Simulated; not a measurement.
# Sn4, a composed functional: a self-consistent calculation at fixed positions

Program: an electronic-structure code (development build), plane waves with its own PAW datasets. The cell is a known structure type with other elements put in, at an estimated volume. It was generated, and needn't be a real material.

## Input

Lengths are in Å, energies in eV and positions fractional. Keys for the starting density, mixing and convergence are left out.

```yaml
crystal:
  lattice:
    - [2.54704, 4.311026, 0.0]
    - [2.54704, -4.311026, 0.0]
    - [0.0, 0.0, -5.087313]
  atoms:
    - { symbol: Sn, position: [0.1525, 0.8475, 0.9215] }
    - { symbol: Sn, position: [0.3475, 0.6525, 0.4215] }
    - { symbol: Sn, position: [0.8475, 0.1525, 0.0785] }
    - { symbol: Sn, position: [0.6525, 0.3475, 0.5785] }
kpoints:
  mp_grid: { grid: [4, 4, 4], shift: [0.5, 0.5, 0.5] }
magnetization:
  spin_polarized: false
scf:
  occupations: { method: gaussian, width: 0.037 }
  lower_state_search: "off"
hamiltonian:
  pseudopotentials: { kind: paw }
  xc: { exchange: r2scan, correlation: pbe }
basis:
  ecutwfc: 500
```

## Result

- Free energy: -24151.2348 eV per cell, -6037.8087 eV per atom (its zero depends on the PAW datasets)
- Energy extrapolated to zero smearing: -24151.2333 eV per cell
- Valence electrons: 56
- k-points at the start of the run: 12
- Spin: not polarised

Electrons near each atom are the smooth valence density's integral over a sphere (radii in Å: Sn 1.40). The spheres may overlap, only waves up to 11 Å⁻¹ are summed, and the values aren't ionic charges.

| Atom | Electrons |
|---|---|
| Sn 1 | 12.25 |
| Sn 2 | 12.25 |
| Sn 3 | 12.25 |
| Sn 4 | 12.25 |

Long-wave Fourier components of the smooth valence density, as its integral over the cell times exp(-iG·r), in electrons:

| h k l | d, Å | Re | Im |
|---|---|---|---|
| 1 -1 0 | 4.311 | -14.2 | 0.00 |
| 0 1 1 | 3.322 | 17.9 | 0.00 |
| 0 1 -1 | 3.322 | 17.9 | 0.00 |
| 1 0 1 | 3.322 | 17.9 | 0.00 |
| 1 0 -1 | 3.322 | 17.9 | 0.00 |
| 1 -1 1 | 3.289 | 15.6 | 0.00 |
| 1 -1 -1 | 3.289 | -15.6 | 0.00 |
| 1 1 0 | 2.547 | 27.9 | 0.00 |
| 0 0 2 | 2.544 | 15.3 | 0.00 |
| 1 -2 1 | 2.246 | -20.5 | 0.00 |
| 1 -2 -1 | 2.246 | -20.5 | 0.00 |
| 2 -1 1 | 2.246 | -20.5 | 0.00 |
| 2 -1 -1 | 2.246 | -20.5 | 0.00 |
| 0 1 2 | 2.200 | -16.0 | 0.00 |

This state isn't known to be the ground state.
